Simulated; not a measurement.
# O3TiCa, PBE0: a self-consistent calculation at fixed positions

Program: an electronic-structure code (development build), plane waves with its own PAW datasets. The cell is a known structure type with other elements put in, at an estimated volume. It was generated, and needn't be a real material.

## Input

Lengths are in Å, energies in eV and positions fractional. Keys for the starting density, mixing and convergence are left out.

```yaml
crystal:
  lattice:
    - [3.95029851, 0.0, 0.0]
    - [0.0, 3.95029851, 0.0]
    - [0.0, 0.0, 3.95029851]
  atoms:
    - { symbol: O, position: [0.5, 0.5, 0.0] }
    - { symbol: O, position: [0.0, 0.5, 0.5] }
    - { symbol: O, position: [0.5, 0.0, 0.5] }
    - { symbol: Ti, position: [0.5, 0.5, 0.5], spin: 1.0 }
    - { symbol: Ca, position: [0.0, 0.0, 0.0] }
kpoints:
  mp_grid: { grid: [3, 3, 3], shift: [0, 0, 0] }
magnetization:
  spin_polarized: true
scf:
  occupations: { method: fermi_dirac }
hamiltonian:
  pseudopotentials: { kind: paw }
  xc: pbe0
basis:
  ecutwfc: 420
```

## Result

The hybrid ran on the mesh above. Its free energy and density were then corrected to a 5×5×5 mesh, by adding the change that a PBE run showed between the two meshes.

- Free energy: -6027.3118 eV per cell, -1205.4624 eV per atom (its zero depends on the PAW datasets)
- Valence electrons: 40
- k-points at the start of the run: 4
- Spin: collinear, with every site's spin moment under 0.01 μB

Electrons near each atom are the smooth valence density's integral over a sphere (radii in Å: O 0.95, Ti 1.40, Ca 1.40). The spheres may overlap, only waves up to 11 Å⁻¹ are summed, and the values aren't ionic charges.

| Atom | Electrons |
|---|---|
| O 1 | 5.74 |
| O 2 | 5.74 |
| O 3 | 5.74 |
| Ti 4 | 11.76 |
| Ca 5 | 8.25 |

Long-wave Fourier components of the smooth valence density, as its integral over the cell times exp(-iG·r), in electrons:

| h k l | d, Å | Re | Im |
|---|---|---|---|
| 0 0 1 | 3.950 | -6.93 | 0.00 |
| 0 1 0 | 3.950 | -6.93 | 0.00 |
| 1 0 0 | 3.950 | -6.93 | 0.00 |
| 0 1 1 | 2.793 | 7.55 | 0.00 |
| 0 1 -1 | 2.793 | 7.55 | 0.00 |
| 1 0 1 | 2.793 | 7.55 | 0.00 |
| 1 0 -1 | 2.793 | 7.55 | 0.00 |
| 1 1 0 | 2.793 | 7.55 | 0.00 |
| 1 -1 0 | 2.793 | 7.55 | 0.00 |
| 1 1 1 | 2.281 | 9.54 | 0.00 |
| 1 1 -1 | 2.281 | 9.54 | 0.00 |
| 1 -1 1 | 2.281 | 9.54 | 0.00 |
| 1 -1 -1 | 2.281 | 9.54 | 0.00 |
| 0 0 2 | 1.975 | 17.1 | 0.00 |

This state isn't known to be the ground state. A hybrid can settle in a wrong state on a partly filled d or f shell, so these values are doubtful.
